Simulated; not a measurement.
# CsCdCl3, r2SCAN: a self-consistent calculation at fixed positions

Program: an electronic-structure code (development build), plane waves with its own PAW datasets. The cell is strained, with displaced atoms. It was generated, and needn't be a real material.

## Input

Lengths are in Å, energies in eV and positions fractional. Keys for the starting density, mixing and convergence are left out.

```yaml
crystal:
  lattice:
    - [5.242321, 0.005421, 0.001369]
    - [0.005421, 5.249387, 0.000124]
    - [0.001369, 0.000124, 5.245497]
  atoms:
    - { symbol: Cs, position: [0.003833, 0.008433, 0.013797] }
    - { symbol: Cd, position: [0.512397, 0.488828, 0.50804] }
    - { symbol: Cl, position: [0.002867, 0.496751, 0.499438] }
    - { symbol: Cl, position: [0.498097, 0.007844, 0.505549] }
    - { symbol: Cl, position: [0.502966, 0.493092, 0.987906] }
kpoints:
  mp_grid: { grid: [4, 4, 4], shift: [0.0, 0.0, 0.0] }
magnetization:
  spin_polarized: false
scf:
  occupations: { method: tetrahedron }
  lower_state_search: "off"
hamiltonian:
  pseudopotentials: { kind: paw }
  xc: r2scan
basis:
  ecutwfc: 500
```

## Result

- Free energy: -17213.5727 eV per cell, -3442.7145 eV per atom (its zero depends on the PAW datasets)
- Valence electrons: 50
- k-points at the start of the run: 36
- Spin: not polarised

Electrons near each atom are the smooth valence density's integral over a sphere (radii in Å: Cs 1.40, Cd 1.40, Cl 1.28). The spheres may overlap, only waves up to 11 Å⁻¹ are summed, and the values aren't ionic charges.

| Atom | Electrons |
|---|---|
| Cs 1 | 6.67 |
| Cd 2 | 18.58 |
| Cl 3 | 6.25 |
| Cl 4 | 6.25 |
| Cl 5 | 6.25 |

Long-wave Fourier components of the smooth valence density, as its integral over the cell times exp(-iG·r), in electrons:

| h k l | d, Å | Re | Im |
|---|---|---|---|
| 0 1 0 | 5.249 | -16.7 | -2.17 |
| 0 0 1 | 5.245 | -16.8 | 0.96 |
| 1 0 0 | 5.242 | -16.7 | 1.12 |
| 1 1 0 | 3.713 | 14.7 | -0.17 |
| 0 1 1 | 3.711 | 14.7 | -0.34 |
| 0 1 -1 | 3.710 | 14.6 | 2.27 |
| 1 0 1 | 3.709 | 14.6 | -2.71 |
| 1 0 -1 | 3.707 | 14.7 | 0.59 |
| 1 -1 0 | 3.705 | 14.6 | -2.50 |
| 1 1 1 | 3.031 | 0.24 | 0.42 |
| 1 1 -1 | 3.030 | 0.29 | -0.76 |
| 1 -1 1 | 3.027 | 0.53 | 2.54 |
| 1 -1 -1 | 3.026 | 0.26 | 1.37 |
| 0 2 0 | 2.625 | 22.7 | 1.56 |

This state isn't known to be the ground state.
